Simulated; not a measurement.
# S6Ag2Cl2Tl4, r2SCAN: a self-consistent calculation at fixed positions

Program: an electronic-structure code (development build), plane waves with its own PAW datasets. The cell is a known structure type with other elements put in, at an estimated volume. It was generated, and needn't be a real material.

## Input

Lengths are in Å, energies in eV and positions fractional. Keys for the starting density, mixing and convergence are left out.

```yaml
crystal:
  lattice:
    - [7.78928, 0.0, 0.0]
    - [0.0, 4.011504, 0.0]
    - [-2.476851, 0.0, 10.576719]
  atoms:
    - { symbol: S, position: [0.04252, 0.25, 0.14656] }
    - { symbol: S, position: [0.95748, 0.75, 0.85344] }
    - { symbol: Ag, position: [0.05921, 0.25, 0.40581] }
    - { symbol: Ag, position: [0.94079, 0.75, 0.59419] }
    - { symbol: S, position: [0.6827, 0.25, 0.58521] }
    - { symbol: S, position: [0.3173, 0.75, 0.41479] }
    - { symbol: S, position: [0.1993, 0.25, 0.66085] }
    - { symbol: S, position: [0.8007, 0.75, 0.33915] }
    - { symbol: Cl, position: [0.59583, 0.25, 0.8966] }
    - { symbol: Cl, position: [0.40417, 0.75, 0.1034] }
    - { symbol: Tl, position: [0.53801, 0.25, 0.34548] }
    - { symbol: Tl, position: [0.46199, 0.75, 0.65452] }
    - { symbol: Tl, position: [0.18535, 0.25, 0.9271] }
    - { symbol: Tl, position: [0.81465, 0.75, 0.0729] }
kpoints:
  mp_grid: { grid: [3, 5, 2], shift: [0.5, 0.5, 0.0] }
magnetization:
  spin_polarized: false
scf:
  occupations: { method: fermi_dirac, width: 0.1212 }
  lower_state_search: "off"
hamiltonian:
  pseudopotentials: { kind: paw }
  xc: r2scan
basis:
  ecutwfc: 500
```

## Result

- Free energy: -68646.3141 eV per cell, -4903.3081 eV per atom (its zero depends on the PAW datasets)
- Energy extrapolated to zero smearing: -68646.1819 eV per cell
- Valence electrons: 140
- k-points at the start of the run: 12
- Spin: not polarised

Electrons near each atom are the smooth valence density's integral over a sphere (radii in Å: S 1.32, Ag 1.40, Cl 1.28, Tl 1.40). The spheres may overlap, only waves up to 11 Å⁻¹ are summed, and the values aren't ionic charges.

| Atom | Electrons |
|---|---|
| S 1 | 5.16 |
| S 2 | 5.16 |
| Ag 3 | 17.86 |
| Ag 4 | 17.86 |
| S 5 | 5.20 |
| S 6 | 5.20 |
| S 7 | 5.15 |
| S 8 | 5.15 |
| Cl 9 | 6.14 |
| Cl 10 | 6.14 |
| Tl 11 | 11.13 |
| Tl 12 | 11.13 |
| Tl 13 | 11.09 |
| Tl 14 | 11.09 |

Long-wave Fourier components of the smooth valence density, as its integral over the cell times exp(-iG·r), in electrons:

| h k l | d, Å | Re | Im |
|---|---|---|---|
| 0 0 1 | 10.577 | -20.5 | 0.00 |
| 1 0 0 | 7.584 | 18.4 | 0.00 |
| 1 0 -1 | 6.961 | -10.2 | 0.00 |
| 1 0 1 | 5.589 | -4.03 | 0.00 |
| 0 0 2 | 5.288 | 18.4 | 0.00 |
| 1 0 -2 | 4.893 | 3.17 | 0.00 |
| 1 0 2 | 3.937 | 25.3 | 0.00 |
| 2 0 -1 | 3.860 | -19.9 | 0.00 |
| 2 0 0 | 3.792 | 23.7 | 0.00 |
| 0 1 1 | 3.751 | -12.9 | 0.00 |
| 0 1 -1 | 3.751 | 12.9 | 0.00 |
| 1 1 0 | 3.546 | -18.1 | 0.00 |
| 1 -1 0 | 3.546 | 18.1 | 0.00 |
| 0 0 3 | 3.526 | 21.9 | 0.00 |

This state isn't known to be the ground state.
